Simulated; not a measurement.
# CrFe, LDA: a self-consistent calculation at fixed positions

Program: an electronic-structure code (development build), plane waves with its own PAW datasets. The cell is a known structure type with other elements put in, at an estimated volume. It was generated, and needn't be a real material.

## Input

Lengths are in Å, energies in eV and positions fractional. Keys for the starting density, mixing and convergence are left out.

```yaml
crystal:
  lattice:
    - [2.9228957, 0.0, 0.0]
    - [0.0, 2.9228957, 0.0]
    - [0.0, 0.0, 2.9228957]
  atoms:
    - { symbol: Cr, position: [0.0, 0.0, 0.0], spin: 1.79, spin_axis: [0.0, 0.0, 1.0] }
    - { symbol: Fe, position: [0.5, 0.5, 0.5], spin: 2.38, spin_axis: [0.86603, 0.0, -0.5] }
kpoints:
  mp_grid: { grid: [6, 6, 6], shift: [0.0, 0.0, 0.0] }
magnetization:
  noncollinear: true
  spin_orbit: false
scf:
  occupations: { method: fermi_dirac }
hamiltonian:
  pseudopotentials: { kind: paw }
  xc: lda
basis:
  ecutwfc: 420
```

## Result

The moments were held by a constraint that the input above leaves out: spin_locking {"lock_directions": true}.

- Free energy: -7742.3016 eV per cell, -3871.1508 eV per atom (its zero depends on the PAW datasets)
- Energy extrapolated to zero smearing: -7742.2467 eV per cell
- Valence electrons: 30
- k-points at the start of the run: 20
- Spin: spinor wavefunctions
- Total spin moment of the cell: about (1.6, 0.0, -0.9) μB

Electrons near each atom are the smooth valence density's integral over a sphere (radii in Å: Cr 1.40, Fe 1.40). The spheres may overlap, only waves up to 11 Å⁻¹ are summed, and the values aren't ionic charges. The spin moments are the program's own, under a smooth weight round each atom that overlaps its neighbours', so an atom can show some of a neighbour's spin and they needn't add up to the total.

| Atom | Electrons | Spin moment (x, y, z), μB |
|---|---|---|
| Cr 1 | 13.63 | 0.03, 0.00, -0.02 |
| Fe 2 | 15.94 | 1.53, 0.00, -0.88 |

Long-wave Fourier components of the smooth valence density, as the integral over the cell of the density times exp(-iG·r), in electrons:

| h k l | d, Å | Re | Im |
|---|---|---|---|
| 0 0 1 | 2.923 | -2.06 | 0.00 |
| 0 1 0 | 2.923 | -2.06 | 0.00 |
| 1 0 0 | 2.923 | -2.06 | 0.00 |
| 0 1 1 | 2.067 | 15.4 | 0.00 |
| 0 1 -1 | 2.067 | 15.4 | 0.00 |
| 1 0 1 | 2.067 | 15.4 | 0.00 |
| 1 0 -1 | 2.067 | 15.4 | 0.00 |
| 1 1 0 | 2.067 | 15.4 | 0.00 |
| 1 -1 0 | 2.067 | 15.4 | 0.00 |
| 1 1 1 | 1.688 | -1.60 | 0.00 |
| 1 1 -1 | 1.688 | -1.60 | 0.00 |
| 1 -1 1 | 1.688 | -1.60 | 0.00 |
| 1 -1 -1 | 1.688 | -1.60 | 0.00 |
| 0 0 2 | 1.461 | 9.90 | 0.00 |
